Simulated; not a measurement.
# Na4F24P4, a composed functional: a self-consistent calculation at fixed positions

Program: an electronic-structure code (development build), plane waves with its own PAW datasets. The cell is strained, with displaced atoms. It was generated, and needn't be a real material.

## Input

Lengths are in Å, energies in eV and positions fractional. Keys for the starting density, mixing and convergence are left out.

```yaml
crystal:
  lattice:
    - [-3.819376, 3.908806, 7.663153]
    - [3.881601, -3.799125, 7.639425]
    - [3.816583, 3.82006, 0.042976]
  atoms:
    - { symbol: Na, position: [0.249346, 0.249576, 0.001687] }
    - { symbol: Na, position: [0.25205, 0.751924, 0.507509] }
    - { symbol: Na, position: [0.748471, 0.252027, 0.506143] }
    - { symbol: Na, position: [0.748, 0.750249, 0.002964] }
    - { symbol: F, position: [0.394043, 0.105188, 0.710092] }
    - { symbol: F, position: [0.406014, 0.60127, 0.202682] }
    - { symbol: F, position: [0.899033, 0.104526, 0.211317] }
    - { symbol: F, position: [0.906052, 0.60047, 0.707398] }
    - { symbol: F, position: [0.102544, 0.397375, 0.694377] }
    - { symbol: F, position: [0.103349, 0.901815, 0.205326] }
    - { symbol: F, position: [0.602822, 0.397571, 0.20032] }
    - { symbol: F, position: [0.601565, 0.896667, 0.69733] }
    - { symbol: F, position: [0.101972, 0.399502, 0.298661] }
    - { symbol: F, position: [0.099552, 0.900454, 0.802659] }
    - { symbol: F, position: [0.596367, 0.398461, 0.792231] }
    - { symbol: F, position: [0.601102, 0.897481, 0.289178] }
    - { symbol: F, position: [0.404292, 0.102208, 0.301744] }
    - { symbol: F, position: [0.397476, 0.601054, 0.796036] }
    - { symbol: F, position: [0.894778, 0.102887, 0.794033] }
    - { symbol: F, position: [0.898568, 0.598403, 0.295574] }
    - { symbol: F, position: [0.09874, 0.102971, 0.999136] }
    - { symbol: F, position: [0.098637, 0.600886, 0.493324] }
    - { symbol: F, position: [0.601747, 0.096667, 0.502389] }
    - { symbol: F, position: [0.598126, 0.598375, 0.999495] }
    - { symbol: F, position: [0.398907, 0.397519, 0.000601] }
    - { symbol: F, position: [0.397462, 0.900567, 0.502681] }
    - { symbol: F, position: [0.899466, 0.396261, 0.496916] }
    - { symbol: F, position: [0.908265, 0.895908, 0.00148] }
    - { symbol: P, position: [0.999275, 0.997506, 0.997907] }
    - { symbol: P, position: [0.99714, 0.502423, 0.495752] }
    - { symbol: P, position: [0.501217, 0.999433, 0.493389] }
    - { symbol: P, position: [0.497352, 0.507351, 0.004183] }
kpoints:
  mp_grid: { grid: [2, 2, 4], shift: [0.5, 0.0, 0.5] }
magnetization:
  spin_polarized: false
scf:
  occupations: { method: cold, width: 0.1092 }
  lower_state_search: "off"
hamiltonian:
  pseudopotentials: { kind: paw }
  xc: { exchange: r2scan, correlation: pbesol }
basis:
  ecutwfc: 500
```

## Result

- Free energy: -28501.7596 eV per cell, -890.6800 eV per atom (its zero depends on the PAW datasets)
- Energy extrapolated to zero smearing: -28501.7596 eV per cell
- Valence electrons: 224
- k-points at the start of the run: 8
- Spin: not polarised

Electrons near each atom are the smooth valence density's integral over a sphere (radii in Å: Na 1.40, F 0.96, P 1.39). The spheres may overlap, only waves up to 11 Å⁻¹ are summed, and the values aren't ionic charges.

| Atom | Electrons |
|---|---|
| Na 1 | 8.33 |
| Na 2 | 8.31 |
| Na 3 | 8.34 |
| Na 4 | 8.30 |
| F 5 | 6.89 |
| F 6 | 7.02 |
| F 7 | 6.91 |
| F 8 | 6.96 |
| F 9 | 6.95 |
| F 10 | 6.95 |
| F 11 | 6.94 |
| F 12 | 6.95 |
| F 13 | 6.96 |
| F 14 | 7.00 |
| F 15 | 6.92 |
| F 16 | 6.95 |
| F 17 | 6.99 |
| F 18 | 6.96 |
| F 19 | 6.92 |
| F 20 | 6.98 |
| F 21 | 6.95 |
| F 22 | 6.98 |
| F 23 | 6.98 |
| F 24 | 7.03 |
| F 25 | 6.93 |
| F 26 | 6.95 |
| F 27 | 6.95 |
| F 28 | 7.02 |
| P 29 | 13.24 |
| P 30 | 13.46 |
| P 31 | 13.11 |
| P 32 | 13.57 |

Long-wave Fourier components of the smooth valence density, as its integral over the cell times exp(-iG·r), in electrons:

| h k l | d, Å | Re | Im |
|---|---|---|---|
| 1 0 0 | 8.894 | -0.12 | -0.37 |
| 0 1 0 | 8.857 | -0.18 | -0.57 |
| 1 1 0 | 7.651 | 0.28 | -0.50 |
| 1 -1 0 | 5.448 | 0.10 | 0.04 |
| 0 0 1 | 5.399 | -0.41 | -0.08 |
| 1 0 1 | 4.636 | 0.53 | -0.64 |
| 0 1 1 | 4.628 | 0.15 | 0.97 |
| 2 1 0 | 4.627 | -0.43 | 0.73 |
| 1 2 0 | 4.612 | 0.37 | -0.10 |
| 1 0 -1 | 4.595 | -1.31 | -0.14 |
| 0 1 -1 | 4.593 | -0.36 | 0.32 |
| 2 0 0 | 4.447 | 27.1 | -0.48 |
| 1 1 1 | 4.445 | 24.2 | 1.01 |
| 0 2 0 | 4.429 | 24.5 | 0.39 |

This state isn't known to be the ground state.
